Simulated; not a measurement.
# TlS2Cr, PBE0: a self-consistent calculation at fixed positions

Program: an electronic-structure code (development build), plane waves with its own PAW datasets. The cell is strained, with displaced atoms. It was generated, and needn't be a real material.

## Input

Lengths are in Å, energies in eV and positions fractional. Keys for the starting density, mixing and convergence are left out.

```yaml
crystal:
  lattice:
    - [3.586644, 0.013613, -0.012873]
    - [-1.781533, 3.095623, -0.001401]
    - [-1.815978, 1.008644, 7.451898]
  atoms:
    - { symbol: Tl, position: [0.178488, 0.876736, 0.500947] }
    - { symbol: S, position: [0.403008, 0.621417, 0.175499] }
    - { symbol: Cr, position: [0.986679, 0.004181, 0.993915], spin: 3.0 }
    - { symbol: S, position: [0.635112, 0.44131, 0.820816] }
kpoints:
  mp_grid: { grid: [6, 6, 3], shift: [0, 0, 0] }
magnetization:
  spin_polarized: true
scf:
  occupations: { method: gaussian, width: 0.0971 }
hamiltonian:
  pseudopotentials: { kind: paw }
  xc: pbe0
basis:
  ecutwfc: 420
```

## Result

- Free energy: -16630.0815 eV per cell, -4157.5204 eV per atom (its zero depends on the PAW datasets)
- Energy extrapolated to zero smearing: -16630.0815 eV per cell
- Valence electrons: 39
- k-points at the start of the run: 56
- Spin: collinear
- Total spin moment of the cell: about 3.0 μB

Electrons near each atom are the smooth valence density's integral over a sphere (radii in Å: Tl 1.40, S 1.32, Cr 1.40). The spheres may overlap, only waves up to 11 Å⁻¹ are summed, and the values aren't ionic charges. The spin moments are the program's own, from other spheres that don't overlap.

| Atom | Electrons | Spin moment, μB |
|---|---|---|
| Tl 1 | 11.17 | -0.01 |
| S 2 | 5.39 | -0.10 |
| Cr 3 | 13.24 | 2.82 |
| S 4 | 5.44 | -0.08 |

Long-wave Fourier components of the smooth valence density, as its integral over the cell times exp(-iG·r), in electrons:

| h k l | d, Å | Re | Im |
|---|---|---|---|
| 0 0 1 | 7.448 | 6.12 | 0.61 |
| 0 0 2 | 3.724 | 14.4 | 0.59 |
| 1 0 0 | 3.082 | 8.38 | -5.13 |
| 0 1 0 | 3.075 | 9.91 | 5.67 |
| 1 -1 -1 | 3.067 | 7.52 | 7.15 |
| 1 0 -1 | 3.008 | 7.70 | 6.49 |
| 0 1 1 | 2.985 | 4.88 | -4.82 |
| 1 -1 0 | 2.980 | 8.45 | -5.42 |
| 0 1 -1 | 2.718 | 0.62 | -4.14 |
| 1 -1 -2 | 2.711 | 2.74 | -5.82 |
| 1 0 1 | 2.711 | 1.96 | 7.12 |
| 1 0 -2 | 2.566 | 14.6 | -5.64 |
| 0 1 2 | 2.542 | 15.8 | 3.77 |
| 1 -1 1 | 2.540 | 13.6 | 6.94 |

This state isn't known to be the ground state. A hybrid can settle in a wrong state on a partly filled d or f shell, so these values are doubtful.
